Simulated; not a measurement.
# K11Au2Ge, a composed functional: a self-consistent calculation at fixed positions

Program: an electronic-structure code (development build), plane waves with its own PAW datasets. The system is an isolated atom, molecule or cluster in a periodic box.

## Input

Lengths are in Å, energies in eV and positions fractional. Keys for the starting density, mixing and convergence are left out.

```yaml
crystal:
  lattice:
    - [17.714975, 0.0, 0.0]
    - [0.0, 20.081927, 0.0]
    - [0.0, 0.0, 18.315143]
  atoms:
    - { symbol: K, position: [0.476755513, 0.452359113, 0.50410288] }
    - { symbol: K, position: [0.344220473, 0.548625201, 0.600635189] }
    - { symbol: K, position: [0.395153467, 0.436165542, 0.302762029] }
    - { symbol: K, position: [0.488965235, 0.283703675, 0.596400988] }
    - { symbol: K, position: [0.616149779, 0.188193032, 0.490227743] }
    - { symbol: K, position: [0.665284017, 0.544382203, 0.500123188] }
    - { symbol: K, position: [0.525972571, 0.344406104, 0.206347222] }
    - { symbol: K, position: [0.786661918, 0.445885971, 0.408070639] }
    - { symbol: Au, position: [0.321246125, 0.371433179, 0.610762168] }
    - { symbol: Ge, position: [0.300350816, 0.349991546, 0.487319845] }
    - { symbol: Au, position: [0.276010742, 0.460770497, 0.445730477] }
    - { symbol: K, position: [0.42201497, 0.559142528, 0.793652778] }
    - { symbol: K, position: [0.330146956, 0.719391927, 0.511724063] }
    - { symbol: K, position: [0.213338082, 0.811806968, 0.603686391] }
kpoints:
  mp_grid: { grid: [1, 1, 1], shift: [0.0, 0.0, 0.0] }
magnetization:
  spin_polarized: false
scf:
  occupations: { method: fermi_dirac, width: 0.0376 }
  lower_state_search: "off"
hamiltonian:
  pseudopotentials: { kind: paw }
  xc:
    exchange: { pbe: { weight: 1.0, kappa: 1.259, mu: 0.1227 } }
    correlation: { pbe: { weight: 1.0, beta: 0.0466 } }
total_charge: 1
basis:
  ecutwfc: 420
```

## Result

- Free energy: -46947.3179 eV per cell, -3353.3798 eV per atom (its zero depends on the PAW datasets)
- Energy extrapolated to zero smearing: -46947.2619 eV per cell
- Valence electrons: 150
- k-points at the start of the run: 1
- Spin: not polarised

Electrons near each atom are the smooth valence density's integral over a sphere (radii in Å: K 1.40, Au 1.40, Ge 1.40). The spheres may overlap, only waves up to 11 Å⁻¹ are summed, and the values aren't ionic charges.

| Atom | Electrons |
|---|---|
| K 1 | 7.81 |
| K 2 | 7.81 |
| K 3 | 7.81 |
| K 4 | 7.80 |
| K 5 | 7.80 |
| K 6 | 7.81 |
| K 7 | 7.80 |
| K 8 | 7.80 |
| Au 9 | 17.81 |
| Ge 10 | 12.91 |
| Au 11 | 17.80 |
| K 12 | 7.78 |
| K 13 | 7.81 |
| K 14 | 7.80 |

Long-wave Fourier components of the smooth valence density, as its integral over the cell times exp(-iG·r), in electrons:

| h k l | d, Å | Re | Im |
|---|---|---|---|
| 0 1 0 | 20.082 | -91.1 | -37.5 |
| 0 0 1 | 18.315 | -108 | 7.40 |
| 1 0 0 | 17.715 | -72.0 | -60.1 |
| 0 1 1 | 13.532 | 50.7 | 29.1 |
| 0 1 -1 | 13.532 | 72.3 | 23.7 |
| 1 1 0 | 13.285 | 40.4 | 66.4 |
| 1 -1 0 | 13.285 | 49.4 | 10.4 |
| 1 0 1 | 12.733 | 61.0 | 41.5 |
| 1 0 -1 | 12.733 | 23.6 | 49.9 |
| 1 1 1 | 10.754 | -20.5 | -40.6 |
| 1 1 -1 | 10.754 | -14.3 | -50.9 |
| 1 -1 1 | 10.754 | -39.7 | -7.25 |
| 1 -1 -1 | 10.754 | -17.7 | -13.2 |
| 0 2 0 | 10.041 | 19.9 | 48.9 |

This state isn't known to be the ground state.
